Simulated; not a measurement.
# Se4Cu2Re2, PBE +U: a self-consistent calculation at fixed positions

Program: an electronic-structure code (development build), plane waves with its own PAW datasets. The cell is a known structure type with other elements put in, at an estimated volume. It was generated, and needn't be a real material.

## Input

Lengths are in Å, energies in eV and positions fractional. Keys for the starting density, mixing and convergence are left out.

```yaml
crystal:
  lattice:
    - [0.0, 5.615544, 0.0]
    - [5.615544, 0.0, 0.0]
    - [2.807772, 2.807772, -5.459585]
  symmetry: { detect: false, time_reversal: true }
  atoms:
    - { symbol: Se, position: [0.375, 0.385, 0.75] }
    - { symbol: Se, position: [0.615, 0.125, 0.25] }
    - { symbol: Se, position: [0.875, 0.865, 0.75] }
    - { symbol: Se, position: [0.135, 0.625, 0.25] }
    - { symbol: Cu, position: [0.0, 0.0, 0.0], spin: -1.0 }
    - { symbol: Cu, position: [0.75, 0.25, 0.5], spin: -1.0 }
    - { symbol: Re, position: [0.5, 0.5, 0.0], spin: -2.0 }
    - { symbol: Re, position: [0.25, 0.75, 0.5], spin: 2.0 }
kpoints:
  mp_grid: { grid: [4, 4, 4], shift: [0.0, 0.0, 0.5] }
magnetization:
  spin_polarized: true
scf:
  occupations: { method: gaussian, width: 0.0507 }
  lower_state_search: "off"
hamiltonian:
  pseudopotentials: { kind: paw }
  xc: pbe
  hubbard:
    projectors: atomic
    sites:
      - { l: d, u_eff: 6.02, site: 4 }
      - { l: d, u_eff: 6.02, site: 5 }
      - { l: d, u_eff: 3.41, site: 6 }
      - { l: d, u_eff: 3.41, site: 7 }
    double_counting: amf
basis:
  ecutwfc: 420
```

## Result

- Free energy: -56861.0100 eV per cell, -7107.6263 eV per atom (its zero depends on the PAW datasets)
- Energy extrapolated to zero smearing: -56861.0076 eV per cell
- Valence electrons: 132
- k-points at the start of the run: 32
- Spin: collinear
- Total spin moment of the cell: about 0.2 μB

Electrons near each atom are the smooth valence density's integral over a sphere (radii in Å: Se 1.40, Cu 1.40, Re 1.40). The spheres may overlap, only waves up to 11 Å⁻¹ are summed, and the values aren't ionic charges. The spin moments are the program's own, from other spheres that don't overlap.

| Atom | Electrons | Spin moment, μB |
|---|---|---|
| Se 1 | 15.36 | 0.00 |
| Se 2 | 15.36 | 0.00 |
| Se 3 | 15.36 | 0.00 |
| Se 4 | 15.36 | 0.00 |
| Cu 5 | 18.50 | 0.00 |
| Cu 6 | 18.50 | 0.00 |
| Re 7 | 13.80 | 0.04 |
| Re 8 | 13.80 | 0.04 |

Long-wave Fourier components of the smooth valence density, as its integral over the cell times exp(-iG·r), in electrons:

| h k l | d, Å | Re | Im |
|---|---|---|---|
| 0 1 0 | 4.994 | 3.99 | -3.99 |
| 0 1 1 | 4.994 | 3.99 | 3.99 |
| 1 0 0 | 4.994 | 3.99 | 3.99 |
| 1 0 1 | 4.994 | 3.99 | -3.99 |
| 1 1 0 | 3.211 | 47.5 | 45.3 |
| 1 1 2 | 3.211 | 47.5 | -45.3 |
| 1 -1 1 | 3.211 | 47.5 | 45.3 |
| 1 -1 -1 | 3.211 | 47.5 | -45.3 |
| 0 1 2 | 3.054 | 7.27 | -7.27 |
| 0 1 -1 | 3.054 | 7.27 | 7.27 |
| 1 0 2 | 3.054 | 7.27 | 7.27 |
| 1 0 -1 | 3.054 | 7.27 | -7.27 |
| 0 2 1 | 2.808 | 2.26 | 0.00 |
| 2 0 1 | 2.808 | 2.26 | 0.00 |

This state isn't known to be the ground state.
